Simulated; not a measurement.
# Cs2La2Zn2Hg6, a composed functional: a self-consistent calculation at fixed positions

Program: an electronic-structure code (development build), plane waves with its own PAW datasets. The cell is a known structure type with other elements put in, at an estimated volume. It was generated, and needn't be a real material.

## Input

Lengths are in Å, energies in eV and positions fractional. Keys for the starting density, mixing and convergence are left out.

```yaml
crystal:
  lattice:
    - [4.334415, 0.0, 0.0]
    - [2.167208, -7.940138, 0.0]
    - [0.0, 0.0, -11.547293]
  atoms:
    - { symbol: Cs, position: [0.74199, 0.51602, 0.75] }
    - { symbol: Cs, position: [0.25801, 0.48398, 0.25] }
    - { symbol: La, position: [0.0, 0.0, 0.0] }
    - { symbol: La, position: [0.0, 0.0, 0.5] }
    - { symbol: Zn, position: [0.45906, 0.08188, 0.75] }
    - { symbol: Zn, position: [0.54094, 0.91812, 0.25] }
    - { symbol: Hg, position: [0.37257, 0.25486, 0.93407] }
    - { symbol: Hg, position: [0.62743, 0.74514, 0.43407] }
    - { symbol: Hg, position: [0.62743, 0.74514, 0.06593] }
    - { symbol: Hg, position: [0.37257, 0.25486, 0.56593] }
    - { symbol: Hg, position: [0.05849, 0.88302, 0.75] }
    - { symbol: Hg, position: [0.94151, 0.11698, 0.25] }
kpoints:
  mp_grid: { grid: [4, 3, 2], shift: [0.0, 0.5, 0.5] }
magnetization:
  spin_polarized: false
scf:
  occupations: { method: fermi_dirac, width: 0.0448 }
  lower_state_search: "off"
hamiltonian:
  pseudopotentials: { kind: paw }
  xc: { exchange: { rpbe: 0.65, rpw86: 0.35 }, correlation: pbe }
basis:
  ecutwfc: 420
```

## Result

- Free energy: -113718.4722 eV per cell, -9476.5394 eV per atom (its zero depends on the PAW datasets)
- Energy extrapolated to zero smearing: -113718.4416 eV per cell
- Valence electrons: 184
- k-points at the start of the run: 7
- Spin: not polarised

Electrons near each atom are the smooth valence density's integral over a sphere (radii in Å: Cs 1.40, La 1.40, Zn 1.40, Hg 1.40). The spheres may overlap, only waves up to 11 Å⁻¹ are summed, and the values aren't ionic charges.

| Atom | Electrons |
|---|---|
| Cs 1 | 6.70 |
| Cs 2 | 6.70 |
| La 3 | 8.26 |
| La 4 | 8.26 |
| Zn 5 | 11.33 |
| Zn 6 | 11.33 |
| Hg 7 | 18.65 |
| Hg 8 | 18.65 |
| Hg 9 | 18.65 |
| Hg 10 | 18.65 |
| Hg 11 | 18.70 |
| Hg 12 | 18.70 |

Long-wave Fourier components of the smooth valence density, as its integral over the cell times exp(-iG·r), in electrons:

| h k l | d, Å | Re | Im |
|---|---|---|---|
| 0 1 0 | 7.940 | 48.6 | 0.00 |
| 0 1 1 | 6.543 | 14.1 | 0.00 |
| 0 1 -1 | 6.543 | -14.1 | 0.00 |
| 0 0 2 | 5.774 | -5.98 | 0.00 |
| 0 1 2 | 4.670 | -18.7 | 0.00 |
| 0 1 -2 | 4.670 | -18.7 | 0.00 |
| 1 0 0 | 4.181 | -21.4 | 0.00 |
| 1 1 0 | 4.181 | -21.4 | 0.00 |
| 0 2 0 | 3.970 | -26.6 | 0.00 |
| 1 0 1 | 3.932 | 23.7 | 0.00 |
| 1 0 -1 | 3.932 | -23.7 | 0.00 |
| 1 1 1 | 3.932 | -23.7 | 0.00 |
| 1 1 -1 | 3.932 | 23.7 | 0.00 |
| 0 2 1 | 3.754 | -12.6 | 0.00 |

This state isn't known to be the ground state.
